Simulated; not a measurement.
# MnNaK2F6, r2SCAN: a self-consistent calculation at fixed positions

Program: an electronic-structure code (development build), plane waves with its own PAW datasets. The cell is a known structure type with other elements put in, at an estimated volume. It was generated, and needn't be a real material.

## Input

Lengths are in Å, energies in eV and positions fractional. Keys for the starting density, mixing and convergence are left out.

```yaml
crystal:
  lattice:
    - [0.0, 4.259634, 4.259634]
    - [4.259634, 0.0, 4.259634]
    - [4.259634, 4.259634, 0.0]
  symmetry: { detect: false, time_reversal: true }
  atoms:
    - { symbol: Mn, position: [0.0, 0.0, 0.0], spin: 4.5 }
    - { symbol: Na, position: [0.5, 0.5, 0.5] }
    - { symbol: K, position: [0.25, 0.25, 0.25] }
    - { symbol: K, position: [0.75, 0.75, 0.75] }
    - { symbol: F, position: [0.771150057, 0.228849943, 0.228849943] }
    - { symbol: F, position: [0.228849943, 0.771150057, 0.771150057] }
    - { symbol: F, position: [0.228849943, 0.771150057, 0.228849943] }
    - { symbol: F, position: [0.771150057, 0.228849943, 0.771150057] }
    - { symbol: F, position: [0.228849943, 0.228849943, 0.771150057] }
    - { symbol: F, position: [0.771150057, 0.771150057, 0.228849943] }
kpoints:
  mp_grid: { grid: [4, 4, 4], shift: [0.0, 0.0, 0.0] }
magnetization:
  spin_polarized: true
scf:
  occupations: { method: fermi_dirac, width: 0.0208 }
hamiltonian:
  pseudopotentials: { kind: paw }
  xc: r2scan
basis:
  ecutwfc: 500
```

## Result

- Free energy: -13348.6863 eV per cell, -1334.8686 eV per atom (its zero depends on the PAW datasets)
- Energy extrapolated to zero smearing: -13348.6859 eV per cell
- Valence electrons: 84
- k-points at the start of the run: 36
- Spin: collinear
- Total spin moment of the cell: about 4.0 μB

Electrons near each atom are the smooth valence density's integral over a sphere (radii in Å: Mn 1.40, Na 1.40, K 1.40, F 0.96). The spheres may overlap, only waves up to 11 Å⁻¹ are summed, and the values aren't ionic charges. The spin moments are the program's own, from other spheres that don't overlap.

| Atom | Electrons | Spin moment, μB |
|---|---|---|
| Mn 1 | 14.92 | 3.35 |
| Na 2 | 8.37 | 0.00 |
| K 3 | 7.79 | 0.00 |
| K 4 | 7.79 | 0.00 |
| F 5 | 6.74 | 0.06 |
| F 6 | 6.74 | 0.06 |
| F 7 | 6.74 | 0.06 |
| F 8 | 6.74 | 0.06 |
| F 9 | 6.72 | -0.01 |
| F 10 | 6.72 | -0.01 |

Long-wave Fourier components of the smooth valence density, as the integral over the cell of the density times exp(-iG·r), in electrons:

| h k l | d, Å | Re | Im |
|---|---|---|---|
| 0 0 1 | 4.919 | 9.91 | 0.00 |
| 0 1 0 | 4.919 | 9.91 | 0.00 |
| 1 0 0 | 4.919 | 9.91 | 0.00 |
| 1 1 1 | 4.919 | 9.91 | 0.00 |
| 0 1 1 | 4.260 | 19.5 | 0.00 |
| 1 0 1 | 4.260 | 19.5 | 0.00 |
| 1 1 0 | 4.260 | 19.7 | 0.00 |
| 1 2 1 | 3.012 | 16.7 | 0.00 |
| 2 1 1 | 3.012 | 16.7 | 0.00 |
| 0 1 -1 | 3.012 | 16.7 | 0.00 |
| 1 0 -1 | 3.012 | 16.7 | 0.00 |
| 1 1 2 | 3.012 | 16.5 | 0.00 |
| 1 -1 0 | 3.012 | 16.5 | 0.00 |
| 0 1 2 | 2.569 | 1.72 | 0.00 |

This state isn't known to be the ground state.
